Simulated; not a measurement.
# CaF6Pd, r2SCAN: a self-consistent calculation at fixed positions

Program: an electronic-structure code (development build), plane waves with its own PAW datasets. The cell is a slab in vacuum. It was generated, and needn't be a real material.

## Input

Lengths are in Å, energies in eV and positions fractional. Keys for the starting density, mixing and convergence are left out.

```yaml
crystal:
  lattice:
    - [5.208772, 0.0, 0.0]
    - [2.758769, 8.97906, 0.0]
    - [0.0, 0.0, 9.61894]
  atoms:
    - { symbol: Ca, position: [0.317212, 0.197263, 0.193711] }
    - { symbol: F, position: [0.203981, 0.730295, 0.03453] }
    - { symbol: F, position: [0.751216, 0.564612, 0.125449] }
    - { symbol: F, position: [0.384811, 0.429575, 0.230555] }
    - { symbol: F, position: [0.680194, 0.1087, 0.053966] }
    - { symbol: F, position: [0.857984, 0.842235, 0.22122] }
    - { symbol: F, position: [0.196275, 0.99714, 0.113859] }
    - { symbol: Pd, position: [0.900781, 0.920036, 0.052337] }
kpoints:
  mp_grid: { grid: [4, 2, 1], shift: [0.0, 0.0, 0.0] }
magnetization:
  spin_polarized: true
scf:
  occupations: { method: cold, width: 0.0628 }
hamiltonian:
  pseudopotentials: { kind: paw }
  xc: r2scan
basis:
  ecutwfc: 500
```

## Result

- Free energy: -13659.9052 eV per cell, -1707.4881 eV per atom (its zero depends on the PAW datasets)
- Energy extrapolated to zero smearing: -13659.9052 eV per cell
- Valence electrons: 70
- k-points at the start of the run: 6
- Spin: collinear
- Total spin moment of the cell: about 2.0 μB

Electrons near each atom are the smooth valence density's integral over a sphere (radii in Å: Ca 1.40, F 0.96, Pd 1.40). The spheres may overlap, only waves up to 11 Å⁻¹ are summed, and the values aren't ionic charges. The spin moments are the program's own, from other spheres that don't overlap.

| Atom | Electrons | Spin moment, μB |
|---|---|---|
| Ca 1 | 8.29 | 0.00 |
| F 2 | 6.61 | -0.03 |
| F 3 | 6.31 | 0.88 |
| F 4 | 6.61 | 0.12 |
| F 5 | 6.81 | 0.01 |
| F 6 | 6.69 | 0.12 |
| F 7 | 6.72 | 0.14 |
| Pd 8 | 17.78 | 0.52 |

Long-wave Fourier components of the smooth valence density, as its integral over the cell times exp(-iG·r), in electrons:

| h k l | d, Å | Re | Im |
|---|---|---|---|
| 0 0 1 | 9.619 | 44.6 | -40.9 |
| 0 1 0 | 8.979 | 19.8 | 8.19 |
| 0 1 1 | 6.564 | 19.0 | 3.59 |
| 0 1 -1 | 6.564 | 19.0 | 15.7 |
| 1 1 0 | 5.025 | 6.99 | 23.4 |
| 1 0 0 | 4.979 | 9.17 | 2.33 |
| 0 0 2 | 4.809 | 5.28 | -37.2 |
| 0 2 0 | 4.489 | 9.49 | 6.44 |
| 1 1 1 | 4.454 | 21.6 | 16.4 |
| 1 1 -1 | 4.454 | -0.98 | 11.4 |
| 1 0 1 | 4.422 | 9.02 | 4.24 |
| 1 0 -1 | 4.422 | 12.4 | 6.15 |
| 0 1 2 | 4.240 | 17.9 | -1.73 |
| 0 1 -2 | 4.240 | 10.8 | 22.9 |

This state isn't known to be the ground state.
